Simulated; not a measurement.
# IrRhSi2Yb, r2SCAN: a self-consistent calculation at fixed positions

Program: an electronic-structure code (development build), plane waves with its own PAW datasets. The cell is a crystal's, with a point defect. It was generated, and needn't be a real material.

## Input

Lengths are in Å, energies in eV and positions fractional. Keys for the starting density, mixing and convergence are left out.

```yaml
crystal:
  lattice:
    - [0.042299, 3.983237, 0.076826]
    - [4.057431, 0.042299, -0.02695]
    - [2.082257, 1.920427, -4.617347]
  atoms:
    - { symbol: Ir, position: [0.784939, 0.243717, 0.488445], spin: 1.0 }
    - { symbol: Rh, position: [0.192116, 0.78428, 0.51382], spin: 1.0 }
    - { symbol: Si, position: [0.368829, 0.300736, 0.280351] }
    - { symbol: Si, position: [0.676873, 0.611157, 0.744125] }
    - { symbol: Yb, position: [0.045386, 0.960524, 0.054522], spin: 1.0 }
kpoints:
  mp_grid: { grid: [5, 5, 4], shift: [0.0, 0.0, 0.0] }
magnetization:
  spin_polarized: true
scf:
  occupations: { method: fermi_dirac }
hamiltonian:
  pseudopotentials: { kind: paw }
  xc: r2scan
basis:
  ecutwfc: 500
```

## Result

- Free energy: -33448.9608 eV per cell, -6689.7922 eV per atom (its zero depends on the PAW datasets)
- Energy extrapolated to zero smearing: -33448.8938 eV per cell
- Valence electrons: 66
- k-points at the start of the run: 51
- Spin: collinear
- Total spin moment of the cell: about 0.0 μB

Electrons near each atom are the smooth valence density's integral over a sphere (radii in Å: Ir 1.40, Rh 1.40, Si 1.40, Yb 1.40). The spheres may overlap, only waves up to 11 Å⁻¹ are summed, and the values aren't ionic charges. The spin moments are the program's own, from other spheres that don't overlap.

| Atom | Electrons | Spin moment, μB |
|---|---|---|
| Ir 1 | 16.75 | 0.00 |
| Rh 2 | 17.37 | 0.00 |
| Si 3 | 5.16 | 0.00 |
| Si 4 | 4.74 | 0.00 |
| Yb 5 | 22.27 | 0.02 |

Long-wave Fourier components of the smooth valence density, as its integral over the cell times exp(-iG·r), in electrons:

| h k l | d, Å | Re | Im |
|---|---|---|---|
| 0 0 1 | 4.639 | -8.97 | -6.50 |
| 0 1 1 | 3.736 | 10.5 | -2.35 |
| 1 0 0 | 3.711 | 22.8 | -4.95 |
| 0 1 0 | 3.697 | 19.0 | 4.24 |
| 1 0 1 | 3.607 | 7.07 | -9.88 |
| 1 1 1 | 2.872 | -3.20 | -5.43 |
| 1 -1 0 | 2.811 | -2.32 | -12.1 |
| 1 0 -1 | 2.490 | 9.20 | 1.12 |
| 0 1 2 | 2.477 | 18.7 | -5.59 |
| 1 1 0 | 2.462 | 30.5 | -0.71 |
| 1 -1 -1 | 2.445 | 28.2 | 0.28 |
| 0 1 -1 | 2.443 | 11.8 | 7.40 |
| 1 1 2 | 2.422 | 27.2 | -9.84 |
| 1 0 2 | 2.397 | 10.8 | -12.6 |

This state isn't known to be the ground state.
